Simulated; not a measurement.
# ORh2B2Ce, a composed functional: a self-consistent calculation at fixed positions

Program: an electronic-structure code (development build), plane waves with its own PAW datasets. The cell is a known structure type with other elements put in, at an estimated volume. It was generated, and needn't be a real material.

## Input

Lengths are in Å, energies in eV and positions fractional. Keys for the starting density, mixing and convergence are left out.

```yaml
crystal:
  lattice:
    - [0.0, 3.891952, 0.0]
    - [3.891952, 0.0, 0.0]
    - [1.945976, 1.945976, -5.152811]
  atoms:
    - { symbol: O, position: [0.0, 0.0, 0.0] }
    - { symbol: Rh, position: [0.75, 0.25, 0.5] }
    - { symbol: Rh, position: [0.25, 0.75, 0.5] }
    - { symbol: B, position: [0.14772, 0.14772, 0.70456] }
    - { symbol: B, position: [0.85228, 0.85228, 0.29544] }
    - { symbol: Ce, position: [0.5, 0.5, 0.0] }
kpoints:
  mp_grid: { grid: [5, 5, 4], shift: [0.5, 0.5, 0.0] }
magnetization:
  spin_polarized: false
scf:
  occupations: { method: gaussian, width: 0.1305 }
  lower_state_search: "off"
hamiltonian:
  pseudopotentials: { kind: paw }
  xc: { exchange: rpw86, correlation: none }
basis:
  ecutwfc: 420
```

## Result

- Free energy: -20185.2607 eV per cell, -3364.2101 eV per atom (its zero depends on the PAW datasets)
- Energy extrapolated to zero smearing: -20185.2198 eV per cell
- Valence electrons: 58
- k-points at the start of the run: 33
- Spin: not polarised

Electrons near each atom are the smooth valence density's integral over a sphere (radii in Å: O 0.95, Rh 1.40, B 1.15, Ce 1.40). The spheres may overlap, only waves up to 11 Å⁻¹ are summed, and the values aren't ionic charges.

| Atom | Electrons |
|---|---|
| O 1 | 5.88 |
| Rh 2 | 16.60 |
| Rh 3 | 16.60 |
| B 4 | 3.36 |
| B 5 | 3.36 |
| Ce 6 | 9.33 |

Long-wave Fourier components of the smooth valence density, as its integral over the cell times exp(-iG·r), in electrons:

| h k l | d, Å | Re | Im |
|---|---|---|---|
| 0 0 1 | 5.153 | -16.5 | 0.00 |
| 0 1 0 | 3.641 | 0.84 | 0.00 |
| 0 1 1 | 3.641 | 0.84 | 0.00 |
| 1 0 0 | 3.641 | 0.84 | 0.00 |
| 1 0 1 | 3.641 | 0.84 | 0.00 |
| 1 1 1 | 2.752 | -9.40 | 0.00 |
| 1 -1 0 | 2.752 | -9.40 | 0.00 |
| 0 0 2 | 2.576 | 23.9 | 0.00 |
| 0 1 2 | 2.575 | -1.39 | 0.00 |
| 0 1 -1 | 2.575 | -1.39 | 0.00 |
| 1 0 2 | 2.575 | -1.39 | 0.00 |
| 1 0 -1 | 2.575 | -1.39 | 0.00 |
| 1 1 0 | 2.428 | 23.5 | 0.00 |
| 1 1 2 | 2.428 | 23.5 | 0.00 |

This state isn't known to be the ground state.
